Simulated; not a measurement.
# O8Be6Sr2, r2SCAN: a self-consistent calculation at fixed positions

Program: an electronic-structure code (development build), plane waves with its own PAW datasets. The cell is strained, with displaced atoms. It was generated, and needn't be a real material.

## Input

Lengths are in Å, energies in eV and positions fractional. Keys for the starting density, mixing and convergence are left out.

```yaml
crystal:
  lattice:
    - [4.586983, -0.00063, 0.005445]
    - [-2.294037, 3.985113, -0.004405]
    - [0.01058, -0.003775, 8.911224]
  atoms:
    - { symbol: O, position: [0.665959, 0.344896, 0.250176] }
    - { symbol: O, position: [0.335736, 0.670439, 0.748711] }
    - { symbol: Be, position: [0.003025, 0.989069, 0.000775] }
    - { symbol: Be, position: [0.988969, 0.984535, 0.503219] }
    - { symbol: O, position: [0.661562, 0.991686, 0.001934] }
    - { symbol: O, position: [0.347551, 0.344158, 0.504025] }
    - { symbol: O, position: [0.004704, 0.674517, 0.004334] }
    - { symbol: O, position: [0.660883, 0.999622, 0.504394] }
    - { symbol: O, position: [0.340227, 0.339611, 0.002169] }
    - { symbol: O, position: [0.992998, 0.650843, 0.498064] }
    - { symbol: Sr, position: [0.348337, 0.669131, 0.251811] }
    - { symbol: Sr, position: [0.670499, 0.325925, 0.746778] }
    - { symbol: Be, position: [0.337011, 0.656198, 0.566589] }
    - { symbol: Be, position: [0.332681, 0.658323, 0.92639] }
    - { symbol: Be, position: [0.661613, 0.341148, 0.076875] }
    - { symbol: Be, position: [0.675448, 0.358583, 0.432103] }
kpoints:
  mp_grid: { grid: [5, 5, 2], shift: [0.0, 0.5, 0.0] }
magnetization:
  spin_polarized: false
scf:
  occupations: { method: fermi_dirac, width: 0.0437 }
  lower_state_search: "off"
hamiltonian:
  pseudopotentials: { kind: paw }
  xc: r2scan
basis:
  ecutwfc: 500
```

## Result

- Free energy: -12245.4235 eV per cell, -765.3390 eV per atom (its zero depends on the PAW datasets)
- Energy extrapolated to zero smearing: -12245.4235 eV per cell
- Valence electrons: 80
- k-points at the start of the run: 26
- Spin: not polarised

Electrons near each atom are the smooth valence density's integral over a sphere (radii in Å: O 0.95, Be 1.31, Sr 1.40). The spheres may overlap, only waves up to 11 Å⁻¹ are summed, and the values aren't ionic charges.

| Atom | Electrons |
|---|---|
| O 1 | 5.85 |
| O 2 | 5.84 |
| Be 3 | 4.97 |
| Be 4 | 4.38 |
| O 5 | 5.89 |
| O 6 | 5.94 |
| O 7 | 5.94 |
| O 8 | 5.92 |
| O 9 | 5.93 |
| O 10 | 5.97 |
| Sr 11 | 8.07 |
| Sr 12 | 8.07 |
| Be 13 | 4.79 |
| Be 14 | 4.53 |
| Be 15 | 4.56 |
| Be 16 | 4.90 |

Long-wave Fourier components of the smooth valence density, as the integral over the cell of the density times exp(-iG·r), in electrons:

| h k l | d, Å | Re | Im |
|---|---|---|---|
| 0 0 1 | 8.911 | -0.35 | -0.09 |
| 0 0 2 | 4.456 | 13.1 | -1.29 |
| 0 1 0 | 3.985 | -12.4 | 0.81 |
| 1 -1 0 | 3.976 | -11.2 | 0.06 |
| 1 0 0 | 3.975 | -13.0 | 0.75 |
| 0 1 -1 | 3.639 | 0.58 | -0.23 |
| 0 1 1 | 3.636 | 1.42 | 1.30 |
| 1 -1 1 | 3.634 | 0.04 | -1.02 |
| 1 0 1 | 3.632 | 0.67 | -0.38 |
| 1 0 -1 | 3.628 | 0.02 | -0.87 |
| 1 -1 -1 | 3.628 | 1.33 | 0.99 |
| 0 1 -2 | 2.971 | 9.35 | 0.45 |
| 0 0 3 | 2.970 | 0.45 | -0.15 |
| 1 -1 2 | 2.970 | 9.25 | -0.31 |

This state isn't known to be the ground state.
